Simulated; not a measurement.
# Y2Cr2O8I, a composed functional: a self-consistent calculation at fixed positions

Program: an electronic-structure code (development build), plane waves with its own PAW datasets. The cell is a crystal's, with a point defect. It was generated, and needn't be a real material.

## Input

Lengths are in Å, energies in eV and positions fractional. Keys for the starting density, mixing and convergence are left out.

```yaml
crystal:
  lattice:
    - [-3.897057, 4.076693, 3.468041]
    - [3.925428, -4.037353, 3.455562]
    - [3.864889, 4.005185, -3.423283]
  atoms:
    - { symbol: "Y", position: [0.003571, 0.985854, 0.990611] }
    - { symbol: "Y", position: [0.754417, 0.246194, 0.497437] }
    - { symbol: Cr, position: [0.50762, 0.500821, 0.007976] }
    - { symbol: Cr, position: [0.249826, 0.763133, 0.503922] }
    - { symbol: O, position: [0.513983, 0.325155, 0.173726] }
    - { symbol: O, position: [0.078301, 0.412423, 0.306656] }
    - { symbol: O, position: [0.147218, 0.334036, 0.819588] }
    - { symbol: O, position: [0.081592, 0.774282, 0.690127] }
    - { symbol: O, position: [0.230706, 0.921385, 0.316939] }
    - { symbol: O, position: [0.675756, 0.491393, 0.823203] }
    - { symbol: O, position: [0.598375, 0.920713, 0.684264] }
    - { symbol: O, position: [0.657408, 0.856573, 0.188631] }
    - { symbol: I, position: [0.82432, 0.772371, 0.445875] }
kpoints:
  mp_grid: { grid: [4, 4, 3], shift: [0.5, 0.0, 0.5] }
magnetization:
  spin_polarized: false
scf:
  occupations: { method: gaussian, width: 0.0274 }
  lower_state_search: "off"
hamiltonian:
  pseudopotentials: { kind: paw }
  xc: { exchange: r2scan, correlation: pbesol }
total_charge: -1
basis:
  ecutwfc: 500
```

## Result

- Free energy: -26596.2252 eV per cell, -2045.8635 eV per atom (its zero depends on the PAW datasets)
- Energy extrapolated to zero smearing: -26596.2202 eV per cell
- Valence electrons: 116
- k-points at the start of the run: 24
- Spin: not polarised

Electrons near each atom are the smooth valence density's integral over a sphere (radii in Å: Y 1.40, Cr 1.40, O 0.95, I 1.40). The spheres may overlap, only waves up to 11 Å⁻¹ are summed, and the values aren't ionic charges.

| Atom | Electrons |
|---|---|
| Y 1 | 8.52 |
| Y 2 | 8.51 |
| Cr 3 | 14.44 |
| Cr 4 | 14.40 |
| O 5 | 5.70 |
| O 6 | 5.62 |
| O 7 | 5.59 |
| O 8 | 5.81 |
| O 9 | 5.65 |
| O 10 | 5.65 |
| O 11 | 5.62 |
| O 12 | 5.74 |
| I 13 | 15.45 |

Long-wave Fourier components of the smooth valence density, as its integral over the cell times exp(-iG·r), in electrons:

| h k l | d, Å | Re | Im |
|---|---|---|---|
| 1 -1 0 | 5.631 | 12.4 | -6.97 |
| 0 0 1 | 5.586 | -12.3 | -4.79 |
| 1 0 0 | 5.287 | 0.78 | 6.90 |
| 0 1 -1 | 5.229 | -13.7 | -19.2 |
| 0 1 0 | 5.196 | -2.44 | 20.3 |
| 1 0 -1 | 5.154 | -16.1 | -4.73 |
| 1 -1 1 | 4.041 | 28.9 | -0.35 |
| 1 -1 -1 | 3.895 | 30.8 | 5.97 |
| 1 1 -1 | 3.462 | 5.86 | -8.67 |
| 2 -1 0 | 3.201 | -5.16 | 17.9 |
| 1 0 1 | 3.194 | -12.8 | 2.18 |
| 1 -2 1 | 3.185 | -11.7 | -2.07 |
| 0 1 -2 | 3.159 | -2.77 | 16.9 |
| 1 -2 0 | 3.141 | -15.0 | -0.21 |

This state isn't known to be the ground state.
